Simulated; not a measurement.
# CaMg2As2, LDA: a self-consistent calculation at fixed positions

Program: an electronic-structure code (development build), plane waves with its own PAW datasets. The cell is disordered. It was generated, and needn't be a real material.

## Input

Lengths are in Å, energies in eV and positions fractional. Keys for the starting density, mixing and convergence are left out.

```yaml
crystal:
  lattice:
    - [5.059414, -0.022094, -0.61849]
    - [0.200519, 4.034505, 0.942351]
    - [0.050517, -1.47143, 5.711511]
  atoms:
    - { symbol: Ca, position: [0.930297, 0.571057, 0.454629] }
    - { symbol: Mg, position: [0.512278, 0.070237, 0.219164] }
    - { symbol: Mg, position: [0.666409, 0.554753, 0.901095] }
    - { symbol: As, position: [0.187195, 0.571736, 0.030639] }
    - { symbol: As, position: [0.343789, 0.092694, 0.658013] }
kpoints:
  mp_grid: { grid: [4, 4, 3], shift: [0.5, 0.5, 0.0] }
magnetization:
  spin_polarized: false
scf:
  occupations: { method: gaussian, width: 0.0325 }
  lower_state_search: "off"
hamiltonian:
  pseudopotentials: { kind: paw }
  xc: lda
basis:
  ecutwfc: 420
```

## Result

- Free energy: -15124.1812 eV per cell, -3024.8362 eV per atom (its zero depends on the PAW datasets)
- Energy extrapolated to zero smearing: -15124.1797 eV per cell
- Valence electrons: 60
- k-points at the start of the run: 24
- Spin: not polarised

Electrons near each atom are the smooth valence density's integral over a sphere (radii in Å: Ca 1.40, Mg 1.40, As 1.40). The spheres may overlap, only waves up to 11 Å⁻¹ are summed, and the values aren't ionic charges.

| Atom | Electrons |
|---|---|
| Ca 1 | 8.45 |
| Mg 2 | 8.95 |
| Mg 3 | 8.98 |
| As 4 | 14.01 |
| As 5 | 13.87 |

Long-wave Fourier components of the smooth valence density, as the integral over the cell of the density times exp(-iG·r), in electrons:

| h k l | d, Å | Re | Im |
|---|---|---|---|
| 0 0 1 | 5.862 | 6.86 | 2.74 |
| 1 0 0 | 5.067 | -7.97 | -11.3 |
| 0 1 0 | 4.146 | -7.38 | 0.91 |
| 1 0 -1 | 4.056 | -6.19 | 0.31 |
| 1 0 1 | 3.644 | 0.92 | -4.71 |
| 0 1 -1 | 3.419 | -15.8 | 6.47 |
| 0 1 1 | 3.353 | -11.5 | 7.12 |
| 1 1 0 | 3.231 | -20.0 | 3.00 |
| 1 -1 0 | 3.187 | -12.9 | -15.2 |
| 1 1 -1 | 2.937 | -1.84 | 6.26 |
| 0 0 2 | 2.931 | 5.58 | -5.90 |
| 1 -1 -1 | 2.863 | -9.17 | -0.17 |
| 1 -1 1 | 2.741 | 7.39 | 22.5 |
| 1 1 1 | 2.734 | 22.1 | 6.99 |

This state isn't known to be the ground state.
